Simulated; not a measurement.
# Cs2Sm2Cr4, r2SCAN: a self-consistent calculation at fixed positions

Program: an electronic-structure code (development build), plane waves with its own PAW datasets. The cell is a known structure type with other elements put in, at an estimated volume. It was generated, and needn't be a real material.

## Input

Lengths are in Å, energies in eV and positions fractional. Keys for the starting density, mixing and convergence are left out.

```yaml
crystal:
  lattice:
    - [1.93267, 3.34748, 0.0]
    - [-1.93267, 3.34748, 0.0]
    - [0.0, 0.0, 15.043014]
  atoms:
    - { symbol: Cs, position: [0.33333, 0.33334, 0.25] }
    - { symbol: Cs, position: [0.66666, 0.66667, 0.75] }
    - { symbol: Sm, position: [0.0, 0.0, 0.0] }
    - { symbol: Sm, position: [0.0, 0.0, 0.5] }
    - { symbol: Cr, position: [0.33333, 0.33334, 0.5996] }
    - { symbol: Cr, position: [0.66666, 0.66667, 0.0996] }
    - { symbol: Cr, position: [0.33333, 0.33334, 0.9004] }
    - { symbol: Cr, position: [0.66667, 0.66667, 0.4004] }
kpoints:
  mp_grid: { grid: [5, 5, 2], shift: [0.0, 0.0, 0.0] }
magnetization:
  spin_polarized: false
scf:
  occupations: { method: fermi_dirac }
  lower_state_search: standard
hamiltonian:
  pseudopotentials: { kind: paw }
  xc: r2scan
basis:
  ecutwfc: 500
```

## Result

- Free energy: -41389.4657 eV per cell, -5173.6832 eV per atom (its zero depends on the PAW datasets)
- Energy extrapolated to zero smearing: -41389.0478 eV per cell
- Valence electrons: 106
- k-points at the start of the run: 10
- Spin: not polarised

Electrons near each atom are the smooth valence density's integral over a sphere (radii in Å: Cs 1.40, Sm 1.40, Cr 1.40). The spheres may overlap, only waves up to 11 Å⁻¹ are summed, and the values aren't ionic charges.

| Atom | Electrons |
|---|---|
| Cs 1 | 6.77 |
| Cs 2 | 6.77 |
| Sm 3 | 14.12 |
| Sm 4 | 14.12 |
| Cr 5 | 13.20 |
| Cr 6 | 13.20 |
| Cr 7 | 13.20 |
| Cr 8 | 13.20 |

Long-wave Fourier components of the smooth valence density, as its integral over the cell times exp(-iG·r), in electrons:

| h k l | d, Å | Re | Im |
|---|---|---|---|
| 0 0 2 | 7.521 | 30.4 | 0.00 |
| 0 0 4 | 3.761 | -4.81 | 0.00 |
| 0 1 0 | 3.348 | -4.44 | 0.00 |
| 1 1 0 | 3.348 | -4.44 | 0.00 |
| 1 0 0 | 3.348 | -4.44 | 0.00 |
| 0 1 1 | 3.268 | 14.0 | 0.00 |
| 0 1 -1 | 3.268 | -14.0 | 0.00 |
| 1 1 1 | 3.268 | -14.0 | 0.00 |
| 1 1 -1 | 3.268 | 14.0 | 0.00 |
| 1 0 1 | 3.268 | 14.0 | 0.00 |
| 1 0 -1 | 3.268 | -14.0 | 0.00 |
| 0 1 2 | 3.058 | 14.6 | 0.00 |
| 0 1 -2 | 3.058 | 14.6 | 0.00 |
| 1 1 2 | 3.058 | 14.6 | 0.00 |

This state isn't known to be the ground state.
